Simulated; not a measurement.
# CuCl2Ca2O2, r2SCAN +U: a self-consistent calculation at fixed positions

Program: an electronic-structure code (development build), plane waves with its own PAW datasets. The cell matches entry 1550295 of the Crystallography Open Database, at 0.975 times its volume per atom.

## Input

Lengths are in Å, energies in eV and positions fractional. Keys for the starting density, mixing and convergence are left out.

```yaml
crystal:
  lattice:
    - [-1.91780364, 1.91780364, 7.45310653]
    - [1.91780364, -1.91780364, 7.45310653]
    - [1.91780364, 1.91780364, -7.45310653]
  atoms:
    - { symbol: Cu, position: [0.5, 0.5, 0.0], spin: 1.0 }
    - { symbol: Cl, position: [0.31738, 0.31738, 0.0] }
    - { symbol: Cl, position: [0.68262, 0.68262, 0.0] }
    - { symbol: Ca, position: [0.10434, 0.10434, 0.0] }
    - { symbol: Ca, position: [0.89566, 0.89566, 0.0] }
    - { symbol: O, position: [0.5, 0.0, 0.5] }
    - { symbol: O, position: [0.0, 0.5, 0.5] }
kpoints:
  mp_grid: { grid: [5, 5, 7], shift: [0.5, 0.5, 0.5] }
magnetization:
  spin_polarized: true
scf:
  occupations: { method: fermi_dirac }
hamiltonian:
  pseudopotentials: { kind: paw }
  xc: r2scan
  hubbard:
    projectors: all-electron-ortho-atomic
    sites: [{ species: Cu, l: d, u_eff: 1.33 }]
total_charge: 2
basis:
  ecutwfc: 500
```

## Result

- Free energy: -13603.1190 eV per cell, -1943.3027 eV per atom (its zero depends on the PAW datasets)
- Energy extrapolated to zero smearing: -13603.0372 eV per cell
- Valence electrons: 63
- k-points at the start of the run: 54
- Spin: collinear
- Total spin moment of the cell: about 1.2 μB

Electrons near each atom are the smooth valence density's integral over a sphere (radii in Å: Cu 1.40, Cl 1.28, Ca 1.40, O 0.95). The spheres may overlap, only waves up to 11 Å⁻¹ are summed, and the values aren't ionic charges. The spin moments are the program's own, from other spheres that don't overlap.

| Atom | Electrons | Spin moment, μB |
|---|---|---|
| Cu 1 | 19.03 | 0.17 |
| Cl 2 | 5.99 | 0.34 |
| Cl 3 | 5.99 | 0.34 |
| Ca 4 | 8.34 | 0.00 |
| Ca 5 | 8.34 | 0.00 |
| O 6 | 5.60 | 0.14 |
| O 7 | 5.60 | 0.14 |

Eigenvalues of the Hubbard occupation matrices (spin up; spin down):

- Cu 1 3d: 0.69 0.97 0.99 1.00 1.00; 0.71 0.84 0.98 0.98 0.99

Long-wave Fourier components of the smooth valence density, as its integral over the cell times exp(-iG·r), in electrons:

| h k l | d, Å | Re | Im |
|---|---|---|---|
| 1 1 -1 | 7.453 | 25.6 | 0.00 |
| 2 2 -2 | 3.727 | 13.1 | 0.00 |
| 0 1 0 | 3.715 | -8.78 | 0.00 |
| 0 1 -1 | 3.715 | -8.78 | 0.00 |
| 1 0 0 | 3.715 | -8.78 | 0.00 |
| 1 0 -1 | 3.715 | -8.78 | 0.00 |
| 1 2 -1 | 3.036 | -12.0 | 0.00 |
| 1 2 -2 | 3.036 | -12.0 | 0.00 |
| 2 1 -1 | 3.036 | -12.0 | 0.00 |
| 2 1 -2 | 3.036 | -12.0 | 0.00 |
| 0 0 1 | 2.712 | 21.4 | 0.00 |
| 1 -1 0 | 2.712 | 21.4 | 0.00 |
| 0 2 -1 | 2.549 | 4.51 | 0.00 |
| 1 1 0 | 2.549 | 4.51 | 0.00 |

This state isn't known to be the ground state.
